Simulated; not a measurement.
# Cs2Hg2Cl5In, PBE: a self-consistent calculation at fixed positions

Program: an electronic-structure code (development build), plane waves with its own PAW datasets. The cell is a crystal's, with a point defect. It was generated, and needn't be a real material.

## Input

Lengths are in Å, energies in eV and positions fractional. Keys for the starting density, mixing and convergence are left out.

```yaml
crystal:
  lattice:
    - [11.021564, 0.023351, 0.076473]
    - [0.011676, 5.558196, -0.0626]
    - [0.038237, -0.0626, 5.49068]
  atoms:
    - { symbol: Cs, position: [0.019307, 0.013233, 0.021371] }
    - { symbol: Cs, position: [0.512558, 0.986526, 0.042092] }
    - { symbol: Hg, position: [0.244397, 0.461107, 0.4758] }
    - { symbol: Hg, position: [0.762494, 0.510957, 0.491288] }
    - { symbol: Cl, position: [0.995488, 0.539654, 0.501898] }
    - { symbol: Cl, position: [0.485483, 0.552929, 0.525285] }
    - { symbol: In, position: [0.237499, 0.076795, 0.510513] }
    - { symbol: Cl, position: [0.740626, 0.96204, 0.527628] }
    - { symbol: Cl, position: [0.218647, 0.51485, 0.013809] }
    - { symbol: Cl, position: [0.731427, 0.454629, 0.01795] }
kpoints:
  mp_grid: { grid: [2, 3, 4], shift: [0.0, 0.0, 0.5] }
magnetization:
  spin_polarized: false
scf:
  occupations: { method: fermi_dirac, width: 0.0345 }
  lower_state_search: "off"
hamiltonian:
  pseudopotentials: { kind: paw }
  xc: pbe
total_charge: -1
basis:
  ecutwfc: 420
```

## Result

- Free energy: -49964.3299 eV per cell, -4996.4330 eV per atom (its zero depends on the PAW datasets)
- Energy extrapolated to zero smearing: -49964.3238 eV per cell
- Valence electrons: 107
- k-points at the start of the run: 12
- Spin: not polarised

Electrons near each atom are the smooth valence density's integral over a sphere (radii in Å: Cs 1.40, Hg 1.40, Cl 1.28, In 1.40). The spheres may overlap, only waves up to 11 Å⁻¹ are summed, and the values aren't ionic charges.

| Atom | Electrons |
|---|---|
| Cs 1 | 6.69 |
| Cs 2 | 6.69 |
| Hg 3 | 18.99 |
| Hg 4 | 18.52 |
| Cl 5 | 6.22 |
| Cl 6 | 6.19 |
| In 7 | 11.90 |
| Cl 8 | 6.22 |
| Cl 9 | 6.23 |
| Cl 10 | 6.20 |

Long-wave Fourier components of the smooth valence density, as its integral over the cell times exp(-iG·r), in electrons:

| h k l | d, Å | Re | Im |
|---|---|---|---|
| 1 0 0 | 11.021 | 3.25 | -6.33 |
| 0 1 0 | 5.557 | -29.0 | -4.27 |
| 2 0 0 | 5.510 | -37.9 | -5.64 |
| 0 0 1 | 5.489 | -38.4 | -4.37 |
| 1 1 0 | 4.971 | -11.1 | -5.45 |
| 1 -1 0 | 4.953 | 6.98 | -2.20 |
| 1 0 1 | 4.941 | -3.47 | 4.62 |
| 1 0 -1 | 4.886 | -0.24 | 5.13 |
| 0 1 -1 | 3.950 | 26.0 | -0.59 |
| 2 1 0 | 3.922 | 23.6 | 6.20 |
| 2 0 1 | 3.916 | 32.9 | -3.56 |
| 2 -1 0 | 3.904 | 26.5 | -12.5 |
| 2 0 -1 | 3.862 | 33.8 | -6.59 |
| 0 1 1 | 3.862 | 24.1 | 4.75 |

This state isn't known to be the ground state.
